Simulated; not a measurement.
# Cr2Cl3, HSE06: a self-consistent calculation at fixed positions

Program: an electronic-structure code (development build), plane waves with its own PAW datasets. The cell is a crystal's, with a point defect. It was generated, and needn't be a real material.

## Input

Lengths are in Å, energies in eV and positions fractional. Keys for the starting density, mixing and convergence are left out.

```yaml
crystal:
  lattice:
    - [6.775504, 0.01941, 0.110682]
    - [0.017464, 5.835562, -0.019942]
    - [0.058174, -0.01165, 3.436764]
  atoms:
    - { symbol: Cr, position: [0.990276, 0.976101, 0.000176], spin: 3.0 }
    - { symbol: Cr, position: [0.502017, 0.494175, 0.49661], spin: 3.0 }
    - { symbol: Cl, position: [0.626378, 0.718487, 0.020266] }
    - { symbol: Cl, position: [0.846401, 0.227895, 0.47816] }
    - { symbol: Cl, position: [0.154145, 0.783173, 0.516489] }
kpoints:
  mp_grid: { grid: [2, 2, 3], shift: [0, 0, 0] }
magnetization:
  spin_polarized: true
scf:
  occupations: { method: fermi_dirac }
  lower_state_search: full
hamiltonian:
  pseudopotentials: { kind: paw }
  xc: hse06
basis:
  ecutwfc: 420
```

## Result

The hybrid ran on the mesh above. Its free energy and density were then corrected to a 3×3×5 mesh, by adding the change that a PBE run showed between the two meshes.

- Free energy: -9998.4928 eV per cell, -1999.6986 eV per atom (its zero depends on the PAW datasets)
- Valence electrons: 49
- k-points at the start of the run: 8
- Spin: collinear
- Total spin moment of the cell: about 1.0 μB

Electrons near each atom are the smooth valence density's integral over a sphere (radii in Å: Cr 1.40, Cl 1.28). The spheres may overlap, only waves up to 11 Å⁻¹ are summed, and the values aren't ionic charges. The spin moments are the program's own, from other spheres that don't overlap.

| Atom | Electrons | Spin moment, μB |
|---|---|---|
| Cr 1 | 13.05 | -3.32 |
| Cr 2 | 13.03 | 3.67 |
| Cl 3 | 6.35 | -0.01 |
| Cl 4 | 6.27 | 0.04 |
| Cl 5 | 6.33 | 0.03 |

Long-wave Fourier components of the smooth valence density, as its integral over the cell times exp(-iG·r), in electrons:

| h k l | d, Å | Re | Im |
|---|---|---|---|
| 1 0 0 | 6.773 | 2.54 | 5.34 |
| 0 1 0 | 5.835 | 0.65 | 7.07 |
| 1 1 0 | 4.434 | 28.7 | -2.03 |
| 1 -1 0 | 4.408 | 19.5 | 1.02 |
| 0 0 1 | 3.435 | -4.23 | -0.97 |
| 2 0 0 | 3.386 | 17.2 | -3.15 |
| 1 0 1 | 3.106 | 13.4 | 3.60 |
| 1 0 -1 | 3.023 | 11.3 | 2.49 |
| 0 1 -1 | 2.969 | 17.1 | 4.79 |
| 0 1 1 | 2.951 | 16.1 | 5.40 |
| 2 1 0 | 2.937 | 8.74 | 2.81 |
| 2 -1 0 | 2.921 | -10.0 | 0.80 |
| 0 2 0 | 2.918 | 8.72 | 2.49 |
| 1 -1 1 | 2.746 | 7.49 | 0.95 |

This state isn't known to be the ground state.
